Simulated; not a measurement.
# Mn2Ti2O6, r2SCAN: a self-consistent calculation at fixed positions

Program: an electronic-structure code (development build), plane waves with its own PAW datasets. The cell is a known structure type with other elements put in, then strained and with its atoms displaced. It was generated, and needn't be a real material.

## Input

Lengths are in Å, energies in eV and positions fractional. Keys for the starting density, mixing and convergence are left out.

```yaml
crystal:
  lattice:
    - [2.660796, 4.507819, -0.083064]
    - [-2.463972, 4.394183, -0.084111]
    - [-2.528662, 1.342164, 4.511464]
  atoms:
    - { symbol: Mn, position: [0.281315, 0.445333, 0.854344], spin: 4.5 }
    - { symbol: Mn, position: [0.817137, 0.369578, 0.348144], spin: -4.5 }
    - { symbol: Ti, position: [0.99625, 0.01758, 0.990131], spin: 1.0 }
    - { symbol: Ti, position: [0.515074, 0.986484, 0.485393], spin: -1.0 }
    - { symbol: O, position: [0.105345, 0.143003, 0.212861] }
    - { symbol: O, position: [0.756281, 0.891083, 0.166379] }
    - { symbol: O, position: [0.356847, 0.483163, 0.234367] }
    - { symbol: O, position: [0.211371, 0.201251, 0.692161] }
    - { symbol: O, position: [0.854024, 0.909088, 0.701662] }
    - { symbol: O, position: [0.654923, 0.49433, 0.712298] }
kpoints:
  mp_grid: { grid: [4, 5, 4], shift: [0.5, 0.0, 0.5] }
magnetization:
  spin_polarized: true
scf:
  occupations: { method: fermi_dirac, width: 0.1451 }
hamiltonian:
  pseudopotentials: { kind: paw }
  xc: r2scan
basis:
  ecutwfc: 500
```

## Result

- Free energy: -16238.6523 eV per cell, -1623.8652 eV per atom (its zero depends on the PAW datasets)
- Energy extrapolated to zero smearing: -16238.6343 eV per cell
- Valence electrons: 90
- k-points at the start of the run: 40
- Spin: collinear
- Total spin moment of the cell: about 0.0 μB

Electrons near each atom are the smooth valence density's integral over a sphere (radii in Å: Mn 1.40, Ti 1.40, O 0.95). The spheres may overlap, only waves up to 11 Å⁻¹ are summed, and the values aren't ionic charges. The spin moments are the program's own, from other spheres that don't overlap.

| Atom | Electrons | Spin moment, μB |
|---|---|---|
| Mn 1 | 14.44 | 3.81 |
| Mn 2 | 14.69 | -3.59 |
| Ti 3 | 12.47 | -0.06 |
| Ti 4 | 11.82 | 0.07 |
| O 5 | 5.94 | 0.01 |
| O 6 | 5.77 | 0.00 |
| O 7 | 5.79 | 0.00 |
| O 8 | 5.76 | -0.02 |
| O 9 | 5.84 | -0.02 |
| O 10 | 5.82 | 0.00 |

Long-wave Fourier components of the smooth valence density, as the integral over the cell of the density times exp(-iG·r), in electrons:

| h k l | d, Å | Re | Im |
|---|---|---|---|
| 0 0 1 | 4.537 | 0.10 | -0.39 |
| 1 1 0 | 4.273 | 1.62 | 1.83 |
| 1 0 0 | 4.272 | 5.26 | 1.56 |
| 0 1 1 | 4.124 | -3.79 | -0.85 |
| 1 0 -1 | 3.799 | 0.75 | -8.58 |
| 0 1 0 | 3.702 | 0.50 | -16.0 |
| 1 1 1 | 3.660 | -0.84 | 9.23 |
| 1 1 -1 | 2.752 | 20.9 | 15.9 |
| 1 0 1 | 2.697 | 19.4 | -14.0 |
| 0 1 2 | 2.656 | 26.3 | -10.8 |
| 2 1 0 | 2.616 | 22.5 | -1.74 |
| 1 -1 -1 | 2.561 | 20.0 | -3.63 |
| 1 2 1 | 2.517 | 14.3 | 1.79 |
| 1 0 -2 | 2.351 | -4.76 | 1.36 |

This state isn't known to be the ground state.
